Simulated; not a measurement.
# Ag4O6Ba4, revPBE: a self-consistent calculation at fixed positions

Program: an electronic-structure code (development build), plane waves with its own PAW datasets. The cell is a known structure type with other elements put in, then strained and with its atoms displaced. It was generated, and needn't be a real material.

## Input

Lengths are in Å, energies in eV and positions fractional. Keys for the starting density, mixing and convergence are left out.

```yaml
crystal:
  lattice:
    - [6.062512, 0.027175, -0.032756]
    - [0.028471, 6.482755, 0.037307]
    - [-2.757836, 0.020622, 5.62626]
  atoms:
    - { symbol: Ag, position: [0.318986, 0.135129, 0.059412] }
    - { symbol: Ag, position: [0.678102, 0.630149, 0.414378] }
    - { symbol: Ag, position: [0.641522, 0.899147, 0.955308] }
    - { symbol: Ag, position: [0.353808, 0.382733, 0.573019] }
    - { symbol: O, position: [0.397215, 0.388887, 0.266709] }
    - { symbol: O, position: [0.594844, 0.881943, 0.236021] }
    - { symbol: O, position: [0.60216, 0.617461, 0.755407] }
    - { symbol: O, position: [0.393566, 0.101945, 0.745863] }
    - { symbol: Ba, position: [0.243174, 0.827752, 0.440334] }
    - { symbol: Ba, position: [0.861194, 0.360464, 0.089092] }
    - { symbol: Ba, position: [0.828855, 0.154769, 0.553169] }
    - { symbol: Ba, position: [0.214571, 0.651389, 0.935092] }
    - { symbol: O, position: [0.004728, 0.013073, 0.014997] }
    - { symbol: O, position: [0.954571, 0.503789, 0.441217] }
kpoints:
  mp_grid: { grid: [4, 3, 3], shift: [0.5, 0.0, 0.0] }
magnetization:
  spin_polarized: false
scf:
  occupations: { method: fermi_dirac }
  lower_state_search: "off"
hamiltonian:
  pseudopotentials: { kind: paw }
  xc: revpbe
basis:
  ecutwfc: 420
```

## Result

- Free energy: -57617.0815 eV per cell, -4115.5058 eV per atom (its zero depends on the PAW datasets)
- Energy extrapolated to zero smearing: -57617.0754 eV per cell
- Valence electrons: 152
- k-points at the start of the run: 18
- Spin: not polarised

Electrons near each atom are the smooth valence density's integral over a sphere (radii in Å: Ag 1.40, O 0.95, Ba 1.40). The spheres may overlap, only waves up to 11 Å⁻¹ are summed, and the values aren't ionic charges.

| Atom | Electrons |
|---|---|
| Ag 1 | 18.60 |
| Ag 2 | 19.03 |
| Ag 3 | 18.78 |
| Ag 4 | 18.52 |
| O 5 | 5.71 |
| O 6 | 5.81 |
| O 7 | 5.65 |
| O 8 | 5.71 |
| Ba 9 | 7.57 |
| Ba 10 | 7.64 |
| Ba 11 | 7.48 |
| Ba 12 | 7.52 |
| O 13 | 5.70 |
| O 14 | 5.85 |

Long-wave Fourier components of the smooth valence density, as its integral over the cell times exp(-iG·r), in electrons:

| h k l | d, Å | Re | Im |
|---|---|---|---|
| 0 1 0 | 6.482 | -0.55 | -0.69 |
| 0 0 1 | 5.611 | 1.88 | -6.34 |
| 1 0 0 | 5.429 | -32.2 | -1.66 |
| 1 0 -1 | 5.236 | -4.63 | -0.11 |
| 0 1 1 | 4.267 | 42.3 | 0.87 |
| 0 1 -1 | 4.218 | 37.1 | -4.41 |
| 1 1 0 | 4.189 | -29.1 | -5.68 |
| 1 -1 0 | 4.135 | 25.3 | 2.72 |
| 1 1 -1 | 4.077 | -4.72 | -6.38 |
| 1 -1 -1 | 4.070 | -6.31 | 5.51 |
| 1 0 1 | 3.246 | 5.00 | -6.62 |
| 0 2 0 | 3.241 | 9.52 | -1.60 |
| 1 0 -2 | 3.123 | 29.8 | -1.17 |
| 2 0 -1 | 3.028 | 3.49 | -12.0 |

This state isn't known to be the ground state.
